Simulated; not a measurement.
# Be4, PBEsol: a self-consistent calculation at fixed positions

Program: an electronic-structure code (development build), plane waves with its own PAW datasets. The cell is a known structure type with other elements put in, at an estimated volume, with no exact symmetry. It was generated, and needn't be a real material.

## Input

Lengths are in Å, energies in eV and positions fractional. Keys for the starting density, mixing and convergence are left out.

```yaml
crystal:
  lattice:
    - [3.33703746, 1.93177961, -0.00336533]
    - [-1.11423772, 1.93505562, 0.02498541]
    - [1.08918681, 1.96580407, 3.53755196]
  atoms:
    - { symbol: Be, position: [0.070867, 0.37591, 0.242258] }
    - { symbol: Be, position: [0.536203, 0.925742, 0.238938] }
    - { symbol: Be, position: [0.477444, 0.094512, 0.723004] }
    - { symbol: Be, position: [0.967086, 0.622727, 0.713993] }
kpoints:
  mp_grid: { grid: [5, 8, 5], shift: [0.5, 0.5, 0.5] }
magnetization:
  spin_polarized: false
scf:
  occupations: { method: fermi_dirac }
  lower_state_search: "off"
hamiltonian:
  pseudopotentials: { kind: paw }
  xc: pbesol
basis:
  ecutwfc: 420
```

## Result

- Free energy: -361.1374 eV per cell, -90.2843 eV per atom (its zero depends on the PAW datasets)
- Energy extrapolated to zero smearing: -361.1303 eV per cell
- Valence electrons: 8
- k-points at the start of the run: 100
- Spin: not polarised

Electrons near each atom are the smooth valence density's integral over a sphere (radii in Å: Be 1.31). The spheres may overlap, only waves up to 11 Å⁻¹ are summed, and the values aren't ionic charges.

| Atom | Electrons |
|---|---|
| Be 1 | 2.54 |
| Be 2 | 2.52 |
| Be 3 | 2.50 |
| Be 4 | 2.53 |

Long-wave Fourier components of the smooth valence density, as its integral over the cell times exp(-iG·r), in electrons:

| h k l | d, Å | Re | Im |
|---|---|---|---|
| 0 0 1 | 3.526 | -0.28 | -0.04 |
| 1 0 0 | 3.386 | -0.07 | -0.13 |
| 1 0 1 | 3.381 | -0.32 | 0.02 |
| 0 1 1 | 2.142 | -0.06 | -0.03 |
| 0 1 0 | 2.115 | 0.06 | -0.02 |
| 1 0 -1 | 2.009 | 0.03 | -0.01 |
| 1 0 2 | 2.006 | 0.03 | 0.02 |
| 1 1 1 | 1.934 | -0.11 | 0.00 |
| 1 -1 0 | 1.930 | -0.15 | 0.00 |
| 2 0 1 | 1.928 | -0.14 | 0.01 |
| 0 0 2 | 1.763 | 0.14 | 0.04 |
| 1 1 2 | 1.709 | -0.19 | -0.03 |
| 1 -1 -1 | 1.708 | 0.18 | -0.03 |
| 2 0 0 | 1.693 | -0.17 | 0.03 |

This state isn't known to be the ground state.
